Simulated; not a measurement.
# Tb2Cr2O8, PBE: a self-consistent calculation at fixed positions

Program: an electronic-structure code (development build), plane waves with its own PAW datasets. The cell is strained, with displaced atoms. It was generated, and needn't be a real material.

## Input

Lengths are in Å, energies in eV and positions fractional. Keys for the starting density, mixing and convergence are left out.

```yaml
crystal:
  lattice:
    - [-3.671988, 3.670029, 3.083593]
    - [3.700956, -3.739405, 3.195794]
    - [3.600952, 3.668369, -3.162744]
  atoms:
    - { symbol: Tb, position: [0.968515, 0.988579, 0.016825] }
    - { symbol: Tb, position: [0.746429, 0.236252, 0.50147] }
    - { symbol: Cr, position: [0.482605, 0.486684, 0.009346] }
    - { symbol: Cr, position: [0.275401, 0.740695, 0.4813] }
    - { symbol: O, position: [0.495673, 0.330358, 0.185847] }
    - { symbol: O, position: [0.077875, 0.403362, 0.335587] }
    - { symbol: O, position: [0.134603, 0.346785, 0.789292] }
    - { symbol: O, position: [0.104584, 0.793086, 0.710241] }
    - { symbol: O, position: [0.223128, 0.914592, 0.309301] }
    - { symbol: O, position: [0.669297, 0.480624, 0.796596] }
    - { symbol: O, position: [0.580727, 0.880197, 0.684478] }
    - { symbol: O, position: [0.650177, 0.840586, 0.175916] }
kpoints:
  mp_grid: { grid: [4, 4, 4], shift: [0.0, 0.5, 0.5] }
magnetization:
  spin_polarized: false
scf:
  occupations: { method: fermi_dirac }
  lower_state_search: "off"
hamiltonian:
  pseudopotentials: { kind: paw }
  xc: pbe
basis:
  ecutwfc: 420
```

## Result

- Free energy: -31180.1837 eV per cell, -2598.3486 eV per atom (its zero depends on the PAW datasets)
- Energy extrapolated to zero smearing: -31179.3482 eV per cell
- Valence electrons: 114
- k-points at the start of the run: 32
- Spin: not polarised

Electrons near each atom are the smooth valence density's integral over a sphere (radii in Å: Tb 1.40, Cr 1.40, O 0.95). The spheres may overlap, only waves up to 11 Å⁻¹ are summed, and the values aren't ionic charges.

| Atom | Electrons |
|---|---|
| Tb 1 | 16.86 |
| Tb 2 | 16.89 |
| Cr 3 | 15.51 |
| Cr 4 | 16.30 |
| O 5 | 5.72 |
| O 6 | 5.79 |
| O 7 | 5.65 |
| O 8 | 5.50 |
| O 9 | 5.65 |
| O 10 | 5.58 |
| O 11 | 5.87 |
| O 12 | 5.71 |

Long-wave Fourier components of the smooth valence density, as its integral over the cell times exp(-iG·r), in electrons:

| h k l | d, Å | Re | Im |
|---|---|---|---|
| 1 -1 0 | 5.225 | 0.11 | 6.16 |
| 0 0 1 | 5.126 | -0.85 | -2.26 |
| 0 1 -1 | 4.822 | 1.80 | 5.27 |
| 0 1 0 | 4.781 | 1.63 | -0.02 |
| 1 0 -1 | 4.739 | 4.37 | 0.20 |
| 1 0 0 | 4.720 | -1.11 | 1.68 |
| 1 -1 1 | 3.668 | 51.9 | -3.72 |
| 1 -1 -1 | 3.650 | 51.7 | -0.63 |
| 1 1 -1 | 3.139 | -2.51 | 7.92 |
| 1 -2 1 | 2.952 | -2.45 | -2.66 |
| 1 -2 0 | 2.938 | -2.13 | 3.26 |
| 0 1 -2 | 2.906 | -0.60 | 4.30 |
| 2 -1 -1 | 2.896 | -8.47 | -3.23 |
| 2 -1 0 | 2.895 | -4.10 | 6.32 |

This state isn't known to be the ground state.
